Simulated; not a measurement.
# Fe2Ce, LDA: a self-consistent calculation at fixed positions

Program: an electronic-structure code (development build), plane waves with its own PAW datasets. The cell is a known structure type with other elements put in, at an estimated volume. It was generated, and needn't be a real material.

## Input

Lengths are in Å, energies in eV and positions fractional. Keys for the starting density, mixing and convergence are left out.

```yaml
crystal:
  lattice:
    - [0.0, 4.100444, 0.0]
    - [4.100444, 0.0, 0.0]
    - [2.050222, 2.050222, -4.985928]
  atoms:
    - { symbol: Fe, position: [0.75, 0.25, 0.5], spin: 3.04, spin_axis: [-0.92998, 0.34065, -0.13816] }
    - { symbol: Fe, position: [0.25, 0.75, 0.5], spin: 3.04, spin_axis: [0.05728, -0.23696, -0.96983] }
    - { symbol: Ce, position: [0.0, 0.0, 0.0] }
kpoints:
  mp_grid: { grid: [5, 5, 4], shift: [0.5, 0.5, 0.5] }
magnetization:
  noncollinear: true
  spin_orbit: false
scf:
  occupations: { method: methfessel_paxton, width: 0.0624 }
hamiltonian:
  pseudopotentials: { kind: paw }
  xc: lda
basis:
  ecutwfc: 420
```

## Result

The moments were held by a constraint that the input above leaves out: spin_locking {"lock_directions": true}.

- Free energy: -15232.9023 eV per cell, -5077.6341 eV per atom (its zero depends on the PAW datasets)
- Energy extrapolated to zero smearing: -15232.9020 eV per cell
- Valence electrons: 44
- k-points at the start of the run: 30
- Spin: spinor wavefunctions
- Total spin moment of the cell: about (-1.5, 0.2, -1.9) μB

Electrons near each atom are the smooth valence density's integral over a sphere (radii in Å: Fe 1.40, Ce 1.40). The spheres may overlap, only waves up to 11 Å⁻¹ are summed, and the values aren't ionic charges. The spin moments are the program's own, under a smooth weight round each atom that overlaps its neighbours', so an atom can show some of a neighbour's spin and they needn't add up to the total.

| Atom | Electrons | Spin moment (x, y, z), μB |
|---|---|---|
| Fe 1 | 15.10 | -2.38, 0.87, -0.37 |
| Fe 2 | 15.10 | 0.14, -0.60, -2.48 |
| Ce 3 | 9.27 | 0.58, -0.07, 0.73 |

Long-wave Fourier components of the smooth valence density, as its integral over the cell times exp(-iG·r), in electrons:

| h k l | d, Å | Re | Im |
|---|---|---|---|
| 0 0 1 | 4.986 | -19.9 | 0.00 |
| 0 1 0 | 3.792 | 6.28 | 0.00 |
| 0 1 1 | 3.792 | 6.28 | 0.00 |
| 1 0 0 | 3.792 | 6.28 | 0.00 |
| 1 0 1 | 3.792 | 6.28 | 0.00 |
| 1 1 1 | 2.900 | -17.9 | 0.00 |
| 1 -1 0 | 2.900 | -17.9 | 0.00 |
| 0 1 2 | 2.582 | 3.43 | 0.00 |
| 0 1 -1 | 2.582 | 3.43 | 0.00 |
| 1 0 2 | 2.582 | 3.43 | 0.00 |
| 1 0 -1 | 2.582 | 3.43 | 0.00 |
| 1 1 0 | 2.506 | 23.5 | 0.00 |
| 1 1 2 | 2.506 | 23.5 | 0.00 |
| 1 -1 1 | 2.506 | 23.5 | 0.00 |

An open f shell has many self-consistent states, and a run often ends in a higher one.
